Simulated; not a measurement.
# Co2Tm6In2, PBE +U: a self-consistent calculation at fixed positions

Program: an electronic-structure code (development build), plane waves with its own PAW datasets. The cell is a known structure type with other elements put in, at an estimated volume. It was generated, and needn't be a real material.

## Input

Lengths are in Å, energies in eV and positions fractional. Keys for the starting density, mixing and convergence are left out.

```yaml
crystal:
  lattice:
    - [9.63745668, 0.0, 0.0]
    - [0.0, 4.81872834, 0.0]
    - [0.0, 0.0, 4.81872834]
  atoms:
    - { symbol: Co, position: [0.25, 0.5, 0.5], spin: 3.0 }
    - { symbol: Co, position: [0.75, 0.5, 0.5], spin: 3.0 }
    - { symbol: Tm, position: [0.25, 0.5, 0.0], spin: 2.0 }
    - { symbol: Tm, position: [0.75, 0.5, 0.0], spin: 2.0 }
    - { symbol: Tm, position: [0.0, 0.5, 0.5], spin: 2.0 }
    - { symbol: Tm, position: [0.5, 0.5, 0.5], spin: 2.0 }
    - { symbol: Tm, position: [0.25, 0.0, 0.5], spin: 2.0 }
    - { symbol: Tm, position: [0.75, 0.0, 0.5], spin: 2.0 }
    - { symbol: In, position: [0.0, 0.0, 0.0] }
    - { symbol: In, position: [0.5, 0.0, 0.0] }
kpoints:
  mp_grid: { grid: [2, 4, 4], shift: [0.0, 0.5, 0.5] }
magnetization:
  spin_polarized: true
scf:
  occupations: { method: gaussian, width: 0.0708 }
hamiltonian:
  pseudopotentials: { kind: paw }
  xc: pbe
  hubbard:
    projectors: all-electron-ortho-atomic
    sites:
      - { species: Co, l: d, u_eff: 4.07 }
      - { species: Tm, l: f, u_eff: 6.85 }
basis:
  ecutwfc: 420
```

## Result

- Free energy: -98904.4031 eV per cell, -9890.4403 eV per atom (its zero depends on the PAW datasets)
- Energy extrapolated to zero smearing: -98904.3849 eV per cell
- Valence electrons: 198
- k-points at the start of the run: 16 (the crystal's symmetry wasn't imposed)
- Spin: collinear
- Total spin moment of the cell: about 8.1 μB

Electrons near each atom are the smooth valence density's integral over a sphere (radii in Å: Co 1.39, Tm 1.40, In 1.40). The spheres may overlap, only waves up to 11 Å⁻¹ are summed, and the values aren't ionic charges. The spin moments are the program's own, from other spheres that don't overlap.

| Atom | Electrons | Spin moment, μB |
|---|---|---|
| Co 1 | 17.50 | 0.22 |
| Co 2 | 17.50 | 0.22 |
| Tm 3 | 21.22 | 1.06 |
| Tm 4 | 21.22 | 1.06 |
| Tm 5 | 21.21 | 1.08 |
| Tm 6 | 21.21 | 1.08 |
| Tm 7 | 21.22 | 1.06 |
| Tm 8 | 21.22 | 1.06 |
| In 9 | 11.43 | 0.17 |
| In 10 | 11.43 | 0.17 |

Long-wave Fourier components of the smooth valence density, as its integral over the cell times exp(-iG·r), in electrons:

| h k l | d, Å | Re | Im |
|---|---|---|---|
| 0 0 1 | 4.819 | -48.6 | 0.00 |
| 0 1 0 | 4.819 | -48.6 | 0.00 |
| 2 0 0 | 4.819 | -48.6 | 0.00 |
| 0 1 1 | 3.407 | 10.0 | 0.00 |
| 0 1 -1 | 3.407 | 10.0 | 0.00 |
| 2 0 1 | 3.407 | 10.1 | 0.00 |
| 2 0 -1 | 3.407 | 10.1 | 0.00 |
| 2 1 0 | 3.407 | 10.1 | 0.00 |
| 2 -1 0 | 3.407 | 10.1 | 0.00 |
| 2 1 1 | 2.782 | 80.6 | 0.00 |
| 2 1 -1 | 2.782 | 80.6 | 0.00 |
| 2 -1 1 | 2.782 | 80.6 | 0.00 |
| 2 -1 -1 | 2.782 | 80.6 | 0.00 |
| 0 0 2 | 2.409 | 117 | 0.00 |

This state isn't known to be the ground state. An open f shell has many self-consistent states, and a run often ends in a higher one.
